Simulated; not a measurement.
# Ag2Mg2LaSb, a composed functional: a self-consistent calculation at fixed positions

Program: an electronic-structure code (development build), plane waves with its own PAW datasets. The cell is a crystal's, with a point defect. It was generated, and needn't be a real material.

## Input

Lengths are in Å, energies in eV and positions fractional. Keys for the starting density, mixing and convergence are left out.

```yaml
crystal:
  lattice:
    - [-3.596935, 6.905695, 3.389327]
    - [3.389791, -0.107522, 3.397227]
    - [3.377517, 3.390762, -0.095248]
  atoms:
    - { symbol: Ag, position: [0.121097, 0.405283, 0.233533] }
    - { symbol: Ag, position: [0.651251, 0.895099, 0.193841] }
    - { symbol: Mg, position: [0.235057, 0.733764, 0.530762] }
    - { symbol: Mg, position: [0.753174, 0.241287, 0.495836] }
    - { symbol: La, position: [0.007552, 0.02248, 0.019054] }
    - { symbol: Sb, position: [0.497887, 0.482203, 0.999038] }
kpoints:
  mp_grid: { grid: [1, 3, 3], shift: [0, 0, 0] }
magnetization:
  spin_polarized: false
scf:
  occupations: { method: fermi_dirac, width: 0.0816 }
hamiltonian:
  pseudopotentials: { kind: paw }
  xc: { exchange: pbe, correlation: pbe, exx: { coeff: 0.177 } }
basis:
  ecutwfc: 420
```

## Result

The hybrid ran on the mesh above. Its free energy and density were then corrected to a 3×4×5 mesh, by adding the change that a PBE run showed between the two meshes.

- Free energy: -31772.2102 eV per cell, -5295.3684 eV per atom (its zero depends on the PAW datasets)
- Valence electrons: 84
- k-points at the start of the run: 5
- Spin: not polarised

Electrons near each atom are the smooth valence density's integral over a sphere (radii in Å: Ag 1.40, Mg 1.40, La 1.40, Sb 1.40). The spheres may overlap, only waves up to 11 Å⁻¹ are summed, and the values aren't ionic charges.

| Atom | Electrons |
|---|---|
| Ag 1 | 18.26 |
| Ag 2 | 18.12 |
| Mg 3 | 8.87 |
| Mg 4 | 8.84 |
| La 5 | 8.26 |
| Sb 6 | 12.95 |

Long-wave Fourier components of the smooth valence density, as its integral over the cell times exp(-iG·r), in electrons:

| h k l | d, Å | Re | Im |
|---|---|---|---|
| 1 0 0 | 8.031 | -0.84 | 1.66 |
| 0 1 0 | 4.165 | -5.93 | -1.37 |
| 1 0 1 | 4.159 | -4.92 | -0.76 |
| 0 1 1 | 4.065 | -3.41 | 0.73 |
| 1 -1 0 | 4.021 | -1.78 | 29.8 |
| 2 0 0 | 4.015 | -3.06 | -30.5 |
| 0 0 1 | 4.002 | 7.74 | -28.2 |
| 1 1 1 | 3.857 | 0.26 | 28.5 |
| 2 0 1 | 3.446 | 2.05 | -3.22 |
| 1 1 0 | 3.441 | 2.43 | 8.36 |
| 1 -1 -1 | 3.433 | 2.78 | 4.39 |
| 2 -1 0 | 3.210 | -10.6 | 5.14 |
| 1 0 -1 | 3.193 | -10.2 | 5.13 |
| 2 1 1 | 3.087 | -6.22 | -1.98 |

This state isn't known to be the ground state.
